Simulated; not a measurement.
# V2N2, PBE +U: a self-consistent calculation at fixed positions

Program: an electronic-structure code (development build), plane waves with its own PAW datasets. The cell is a known structure type with other elements put in, at an estimated volume. It was generated, and needn't be a real material.

## Input

Lengths are in Å, energies in eV and positions fractional. Keys for the starting density, mixing and convergence are left out.

```yaml
crystal:
  lattice:
    - [4.28956854, 2.14478427, 2.14478427]
    - [2.14478427, 4.28956854, 2.14478427]
    - [2.14478427, 2.14478427, 4.28956854]
  atoms:
    - { symbol: V, position: [0.0, 0.0, 0.0], spin: 2.0 }
    - { symbol: V, position: [0.5, 0.5, 0.5], spin: 2.0 }
    - { symbol: "N", position: [0.25, 0.25, 0.25] }
    - { symbol: "N", position: [0.75, 0.75, 0.75] }
kpoints:
  mp_grid: { grid: [7, 7, 7], shift: [0.5, 0.5, 0.5] }
magnetization:
  spin_polarized: true
scf:
  occupations: { method: fermi_dirac, width: 0.0103 }
hamiltonian:
  pseudopotentials: { kind: paw }
  xc: pbe
  hubbard:
    projectors: all-electron-ortho-atomic
    sites: [{ species: V, l: d, u_eff: 4.62 }]
basis:
  ecutwfc: 420
```

## Result

- Free energy: -6589.2868 eV per cell, -1647.3217 eV per atom (its zero depends on the PAW datasets)
- Energy extrapolated to zero smearing: -6589.2868 eV per cell
- Valence electrons: 36
- k-points at the start of the run: 172 (the crystal's symmetry wasn't imposed)
- Spin: collinear
- Total spin moment of the cell: about 0.0 μB

Electrons near each atom are the smooth valence density's integral over a sphere (radii in Å: V 1.40, N 1.02). The spheres may overlap, only waves up to 11 Å⁻¹ are summed, and the values aren't ionic charges. The spin moments are the program's own, from other spheres that don't overlap.

| Atom | Electrons | Spin moment, μB |
|---|---|---|
| V 1 | 12.48 | -1.61 |
| V 2 | 12.48 | 1.61 |
| N 3 | 5.02 | 0.00 |
| N 4 | 5.02 | 0.00 |

Long-wave Fourier components of the smooth valence density, as its integral over the cell times exp(-iG·r), in electrons:

| h k l | d, Å | Re | Im |
|---|---|---|---|
| 0 1 1 | 2.477 | 8.40 | 0.00 |
| 1 1 0 | 2.477 | 8.40 | 0.00 |
| 2 2 2 | 2.477 | 8.57 | 0.00 |
| 1 0 1 | 2.477 | 8.40 | 0.00 |
| 1 2 1 | 2.145 | 17.1 | 0.00 |
| 1 1 2 | 2.145 | 17.1 | 0.00 |
| 2 1 1 | 2.145 | 17.1 | 0.00 |
| 1 0 -1 | 1.517 | 9.55 | 0.00 |
| 2 3 3 | 1.517 | 10.0 | 0.00 |
| 3 2 3 | 1.517 | 10.0 | 0.00 |
| 3 3 2 | 1.517 | 10.0 | 0.00 |
| 0 1 -1 | 1.517 | 9.55 | 0.00 |
| 1 -1 0 | 1.517 | 9.55 | 0.00 |
| 0 0 2 | 1.293 | 4.05 | 0.00 |

This state isn't known to be the ground state.
